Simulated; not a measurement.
# CsIReIn3, r2SCAN: a self-consistent calculation at fixed positions

Program: an electronic-structure code (development build), plane waves with its own PAW datasets. The cell is a stack of two films. It was generated, and needn't be a real material.

## Input

Lengths are in Å, energies in eV and positions fractional. Keys for the starting density, mixing and convergence are left out.

```yaml
crystal:
  lattice:
    - [4.465149, -0.033629, 0.076855]
    - [-0.033629, 4.574006, -0.060693]
    - [0.164531, -0.129931, 10.119728]
  atoms:
    - { symbol: Cs, position: [0.130945, 0.433303, 0.118087] }
    - { symbol: I, position: [0.622443, 0.906066, 0.365794] }
    - { symbol: Re, position: [0.620842, 0.003591, 0.610645] }
    - { symbol: In, position: [0.56968, 0.522822, 0.81125] }
    - { symbol: In, position: [0.055991, 0.959591, 0.831744] }
    - { symbol: In, position: [0.109018, 0.514132, 0.609996] }
kpoints:
  mp_grid: { grid: [4, 4, 2], shift: [0.0, 0.5, 0.0] }
magnetization:
  spin_polarized: false
scf:
  occupations: { method: fermi_dirac }
  lower_state_search: "off"
hamiltonian:
  pseudopotentials: { kind: paw }
  xc: r2scan
basis:
  ecutwfc: 500
```

## Result

- Free energy: -40928.1238 eV per cell, -6821.3540 eV per atom (its zero depends on the PAW datasets)
- Energy extrapolated to zero smearing: -40928.0219 eV per cell
- Valence electrons: 80
- k-points at the start of the run: 16
- Spin: not polarised

Electrons near each atom are the smooth valence density's integral over a sphere (radii in Å: Cs 1.40, I 1.40, Re 1.40, In 1.40). The spheres may overlap, only waves up to 11 Å⁻¹ are summed, and the values aren't ionic charges.

| Atom | Electrons |
|---|---|
| Cs 1 | 6.69 |
| I 2 | 15.20 |
| Re 3 | 13.37 |
| In 4 | 11.47 |
| In 5 | 11.44 |
| In 6 | 11.36 |

Long-wave Fourier components of the smooth valence density, as its integral over the cell times exp(-iG·r), in electrons:

| h k l | d, Å | Re | Im |
|---|---|---|---|
| 0 0 1 | 10.113 | -14.6 | 21.6 |
| 0 0 2 | 5.056 | -9.89 | 2.35 |
| 0 1 0 | 4.572 | 7.49 | 9.81 |
| 1 0 0 | 4.463 | -6.06 | 7.63 |
| 0 1 -1 | 4.207 | -10.6 | -0.23 |
| 1 0 1 | 4.134 | 12.3 | -5.65 |
| 0 1 1 | 4.127 | -10.0 | -9.52 |
| 1 0 -1 | 4.034 | 7.43 | -13.5 |
| 0 1 -2 | 3.436 | 10.4 | -15.7 |
| 1 0 2 | 3.402 | -6.72 | -10.9 |
| 0 0 3 | 3.371 | -0.22 | 2.72 |
| 0 1 2 | 3.349 | -9.22 | 10.0 |
| 1 0 -2 | 3.292 | 11.6 | 6.54 |
| 1 -1 0 | 3.217 | -2.08 | 17.1 |

This state isn't known to be the ground state.
